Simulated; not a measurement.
# RbScO2, a composed functional: a self-consistent calculation at fixed positions

Program: an electronic-structure code (development build), plane waves with its own PAW datasets. The cell is a known structure type with other elements put in, at an estimated volume. It was generated, and needn't be a real material.

## Input

Lengths are in Å, energies in eV and positions fractional. Keys for the starting density, mixing and convergence are left out.

```yaml
crystal:
  lattice:
    - [3.303663, 0.0, 0.0]
    - [-1.651831, 2.861059, 0.0]
    - [0.0, -1.90737, 6.202461]
  atoms:
    - { symbol: Rb, position: [0.0, 0.0, 0.0] }
    - { symbol: Sc, position: [0.5, 0.0, 0.5] }
    - { symbol: O, position: [0.223, 0.446, 0.669] }
    - { symbol: O, position: [0.777, 0.554, 0.331] }
kpoints:
  mp_grid: { grid: [6, 7, 3], shift: [0.0, 0.0, 0.5] }
magnetization:
  spin_polarized: false
scf:
  occupations: { method: fermi_dirac }
  lower_state_search: "off"
hamiltonian:
  pseudopotentials: { kind: paw }
  xc: { exchange: { slater: 0.22, rpbe: 0.78 }, correlation: pbe }
basis:
  ecutwfc: 420
```

## Result

- Free energy: -6500.3367 eV per cell, -1625.0842 eV per atom (its zero depends on the PAW datasets)
- Energy extrapolated to zero smearing: -6500.3367 eV per cell
- Valence electrons: 32
- k-points at the start of the run: 64
- Spin: not polarised

Electrons near each atom are the smooth valence density's integral over a sphere (radii in Å: Rb 1.40, Sc 1.40, O 0.95). The spheres may overlap, only waves up to 11 Å⁻¹ are summed, and the values aren't ionic charges.

| Atom | Electrons |
|---|---|
| Rb 1 | 7.57 |
| Sc 2 | 9.85 |
| O 3 | 5.68 |
| O 4 | 5.68 |

Long-wave Fourier components of the smooth valence density, as the integral over the cell of the density times exp(-iG·r), in electrons:

| h k l | d, Å | Re | Im |
|---|---|---|---|
| 0 0 1 | 6.202 | -7.70 | 0.00 |
| 0 0 2 | 3.101 | 5.85 | 0.00 |
| 1 0 0 | 2.828 | -0.60 | 0.00 |
| 1 -1 0 | 2.828 | -0.60 | 0.00 |
| 0 1 -1 | 2.828 | -0.60 | 0.00 |
| 1 0 -1 | 2.735 | 1.38 | 0.00 |
| 1 -1 1 | 2.735 | 1.38 | 0.00 |
| 0 1 0 | 2.735 | 1.38 | 0.00 |
| 1 0 1 | 2.437 | 14.2 | 0.00 |
| 1 -1 -1 | 2.437 | 14.2 | 0.00 |
| 0 1 -2 | 2.437 | 14.2 | 0.00 |
| 1 0 -2 | 2.268 | 3.07 | 0.00 |
| 0 1 1 | 2.268 | 3.07 | 0.00 |
| 1 -1 2 | 2.268 | 3.07 | 0.00 |

This state isn't known to be the ground state.
